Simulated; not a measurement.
# Sm2Zn4, PBE: a self-consistent calculation at fixed positions

Program: an electronic-structure code (development build), plane waves with its own PAW datasets. The cell is a known structure type with other elements put in, then strained and with its atoms displaced. It was generated, and needn't be a real material.

## Input

Lengths are in Å, energies in eV and positions fractional. Keys for the starting density, mixing and convergence are left out.

```yaml
crystal:
  lattice:
    - [-0.021225, 4.373646, 4.237763]
    - [4.298783, 0.015938, 4.2006]
    - [4.405959, 4.443659, -0.091238]
  atoms:
    - { symbol: Sm, position: [0.935089, 0.991381, 0.050303] }
    - { symbol: Sm, position: [0.254154, 0.312193, 0.272561] }
    - { symbol: Zn, position: [0.579445, 0.658991, 0.597013] }
    - { symbol: Zn, position: [0.105795, 0.620268, 0.639666] }
    - { symbol: Zn, position: [0.676301, 0.628672, 0.129977] }
    - { symbol: Zn, position: [0.678356, 0.115463, 0.610039] }
kpoints:
  mp_grid: { grid: [4, 4, 4], shift: [0.0, 0.5, 0.5] }
magnetization:
  spin_polarized: false
scf:
  occupations: { method: fermi_dirac }
  lower_state_search: "off"
hamiltonian:
  pseudopotentials: { kind: paw }
  xc: pbe
basis:
  ecutwfc: 420
```

## Result

- Free energy: -29756.2799 eV per cell, -4959.3800 eV per atom (its zero depends on the PAW datasets)
- Energy extrapolated to zero smearing: -29755.4268 eV per cell
- Valence electrons: 80
- k-points at the start of the run: 32
- Spin: not polarised

Electrons near each atom are the smooth valence density's integral over a sphere (radii in Å: Sm 1.40, Zn 1.40). The spheres may overlap, only waves up to 11 Å⁻¹ are summed, and the values aren't ionic charges.

| Atom | Electrons |
|---|---|
| Sm 1 | 13.64 |
| Sm 2 | 13.62 |
| Zn 3 | 10.99 |
| Zn 4 | 10.97 |
| Zn 5 | 11.04 |
| Zn 6 | 10.97 |

Long-wave Fourier components of the smooth valence density, as its integral over the cell times exp(-iG·r), in electrons:

| h k l | d, Å | Re | Im |
|---|---|---|---|
| 0 0 1 | 5.117 | -6.09 | -3.15 |
| 1 0 0 | 5.010 | 0.85 | 9.85 |
| 1 1 1 | 4.973 | -0.95 | 3.37 |
| 0 1 0 | 4.951 | -5.02 | 5.84 |
| 1 0 1 | 4.400 | 5.39 | 3.72 |
| 0 1 1 | 4.361 | -0.77 | 2.76 |
| 1 1 0 | 4.263 | -1.69 | 9.85 |
| 1 1 2 | 3.128 | 17.1 | -8.47 |
| 1 0 -1 | 3.095 | 15.1 | 4.99 |
| 0 1 -1 | 3.080 | 16.1 | -0.93 |
| 1 -1 0 | 3.068 | 15.7 | 10.3 |
| 2 1 1 | 3.043 | 12.9 | -15.7 |
| 1 2 1 | 3.004 | 12.8 | -7.10 |
| 1 0 2 | 2.674 | 18.7 | 15.9 |

This state isn't known to be the ground state.
